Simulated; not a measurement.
# Hg4Cd4Br4S4, RPBE: a self-consistent calculation at fixed positions

Program: an electronic-structure code (development build), plane waves with its own PAW datasets. The cell is disordered. It was generated, and needn't be a real material.

## Input

Lengths are in Å, energies in eV and positions fractional. Keys for the starting density, mixing and convergence are left out.

```yaml
crystal:
  lattice:
    - [5.812109, 0.984927, -0.73176]
    - [0.19662, 8.257399, -0.480236]
    - [1.244823, 0.579434, 7.956503]
  atoms:
    - { symbol: Hg, position: [0.697571, 0.265407, 0.855543] }
    - { symbol: Hg, position: [0.900791, 0.089911, 0.534963] }
    - { symbol: Hg, position: [0.185752, 0.743527, 0.57554] }
    - { symbol: Hg, position: [0.091886, 0.275069, 0.075656] }
    - { symbol: Cd, position: [0.578425, 0.658465, 0.851884] }
    - { symbol: Cd, position: [0.805453, 0.60413, 0.208545] }
    - { symbol: Cd, position: [0.885788, 0.96918, 0.176056] }
    - { symbol: Cd, position: [0.2262, 0.281387, 0.701172] }
    - { symbol: Br, position: [0.099436, 0.592854, 0.897502] }
    - { symbol: Br, position: [0.333601, 0.126185, 0.366395] }
    - { symbol: Br, position: [0.786416, 0.460876, 0.553727] }
    - { symbol: Br, position: [0.627265, 0.83691, 0.487789] }
    - { symbol: S, position: [0.265809, 0.977399, 0.903993] }
    - { symbol: S, position: [0.374636, 0.838705, 0.195498] }
    - { symbol: S, position: [0.866036, 0.904773, 0.826234] }
    - { symbol: S, position: [0.672814, 0.295646, 0.286392] }
kpoints:
  mp_grid: { grid: [3, 3, 3], shift: [0.0, 0.0, 0.0] }
magnetization:
  spin_polarized: false
scf:
  occupations: { method: fermi_dirac }
  lower_state_search: "off"
hamiltonian:
  pseudopotentials: { kind: paw }
  xc: rpbe
total_charge: 1
basis:
  ecutwfc: 420
```

## Result

- Free energy: -103147.5813 eV per cell, -6446.7238 eV per atom (its zero depends on the PAW datasets)
- Energy extrapolated to zero smearing: -103147.4363 eV per cell
- Valence electrons: 211
- k-points at the start of the run: 14
- Spin: not polarised

Electrons near each atom are the smooth valence density's integral over a sphere (radii in Å: Hg 1.40, Cd 1.40, Br 1.40, S 1.32). The spheres may overlap, only waves up to 11 Å⁻¹ are summed, and the values aren't ionic charges.

| Atom | Electrons |
|---|---|
| Hg 1 | 18.50 |
| Hg 2 | 18.49 |
| Hg 3 | 18.50 |
| Hg 4 | 18.47 |
| Cd 5 | 18.49 |
| Cd 6 | 18.51 |
| Cd 7 | 18.50 |
| Cd 8 | 18.51 |
| Br 9 | 6.03 |
| Br 10 | 6.01 |
| Br 11 | 6.05 |
| Br 12 | 6.03 |
| S 13 | 5.02 |
| S 14 | 5.01 |
| S 15 | 5.07 |
| S 16 | 5.06 |

Long-wave Fourier components of the smooth valence density, as its integral over the cell times exp(-iG·r), in electrons:

| h k l | d, Å | Re | Im |
|---|---|---|---|
| 0 1 0 | 8.113 | 7.32 | -9.91 |
| 0 0 1 | 8.067 | 8.30 | 14.9 |
| 1 0 0 | 5.821 | 32.4 | 21.2 |
| 0 1 1 | 5.750 | -4.27 | -20.7 |
| 0 1 -1 | 5.691 | -25.2 | 4.39 |
| 1 1 0 | 5.239 | 12.0 | -18.7 |
| 1 0 1 | 4.809 | 15.9 | -5.85 |
| 1 0 -1 | 4.636 | -25.1 | 31.7 |
| 1 1 1 | 4.479 | -18.1 | 0.43 |
| 1 -1 0 | 4.345 | 23.3 | 14.1 |
| 1 1 -1 | 4.313 | -13.0 | -29.9 |
| 0 2 0 | 4.056 | -36.8 | -17.2 |
| 0 0 2 | 4.033 | -11.5 | -18.6 |
| 1 -1 1 | 3.863 | 2.25 | -3.07 |

This state isn't known to be the ground state.
